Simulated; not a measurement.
# Ga3LaPd2, a composed functional: a self-consistent calculation at fixed positions

Program: an electronic-structure code (development build), plane waves with its own PAW datasets. The cell is strained, with displaced atoms. It was generated, and needn't be a real material.

## Input

Lengths are in Å, energies in eV and positions fractional. Keys for the starting density, mixing and convergence are left out.

```yaml
crystal:
  lattice:
    - [5.409765, -0.014673, -0.021242]
    - [-2.71759, 4.77064, -0.107662]
    - [-0.016684, -0.107276, 4.250664]
  atoms:
    - { symbol: Ga, position: [0.53715, 0.000615, 0.504955] }
    - { symbol: Ga, position: [0.488316, 0.493138, 0.46991] }
    - { symbol: Ga, position: [0.961497, 0.492445, 0.509059] }
    - { symbol: La, position: [0.022175, 0.003136, 0.957665] }
    - { symbol: Pd, position: [0.351844, 0.6675, 0.003496] }
    - { symbol: Pd, position: [0.692016, 0.332464, 0.97637] }
kpoints:
  mp_grid: { grid: [4, 4, 4], shift: [0.5, 0.0, 0.0] }
magnetization:
  spin_polarized: false
scf:
  occupations: { method: fermi_dirac }
  lower_state_search: "off"
hamiltonian:
  pseudopotentials: { kind: paw }
  xc: { exchange: r2scan, correlation: pbesol }
basis:
  ecutwfc: 500
```

## Result

- Free energy: -31653.1865 eV per cell, -5275.5311 eV per atom (its zero depends on the PAW datasets)
- Energy extrapolated to zero smearing: -31653.1451 eV per cell
- Valence electrons: 86
- k-points at the start of the run: 32
- Spin: not polarised

Electrons near each atom are the smooth valence density's integral over a sphere (radii in Å: Ga 1.40, La 1.40, Pd 1.40). The spheres may overlap, only waves up to 11 Å⁻¹ are summed, and the values aren't ionic charges.

| Atom | Electrons |
|---|---|
| Ga 1 | 12.25 |
| Ga 2 | 12.23 |
| Ga 3 | 12.32 |
| La 4 | 8.20 |
| Pd 5 | 17.46 |
| Pd 6 | 17.55 |

Long-wave Fourier components of the smooth valence density, as its integral over the cell times exp(-iG·r), in electrons:

| h k l | d, Å | Re | Im |
|---|---|---|---|
| 0 1 0 | 4.759 | -18.9 | -1.18 |
| 1 -1 0 | 4.715 | -19.1 | 2.05 |
| 1 0 0 | 4.692 | -18.4 | 5.39 |
| 0 0 1 | 4.247 | 3.05 | 2.42 |
| 0 1 -1 | 3.250 | -0.42 | -1.03 |
| 1 0 -1 | 3.199 | 3.89 | -5.51 |
| 1 -1 1 | 3.184 | 2.58 | -1.71 |
| 1 -1 -1 | 3.128 | -1.22 | 3.26 |
| 1 0 1 | 3.100 | -0.38 | -0.20 |
| 0 1 1 | 3.092 | 3.01 | 2.75 |
| 1 -2 0 | 2.743 | 16.1 | 0.02 |
| 1 1 0 | 2.730 | 16.4 | -2.92 |
| 2 -1 0 | 2.705 | 15.0 | -15.0 |
| 0 2 0 | 2.379 | 16.4 | 1.26 |

This state isn't known to be the ground state.
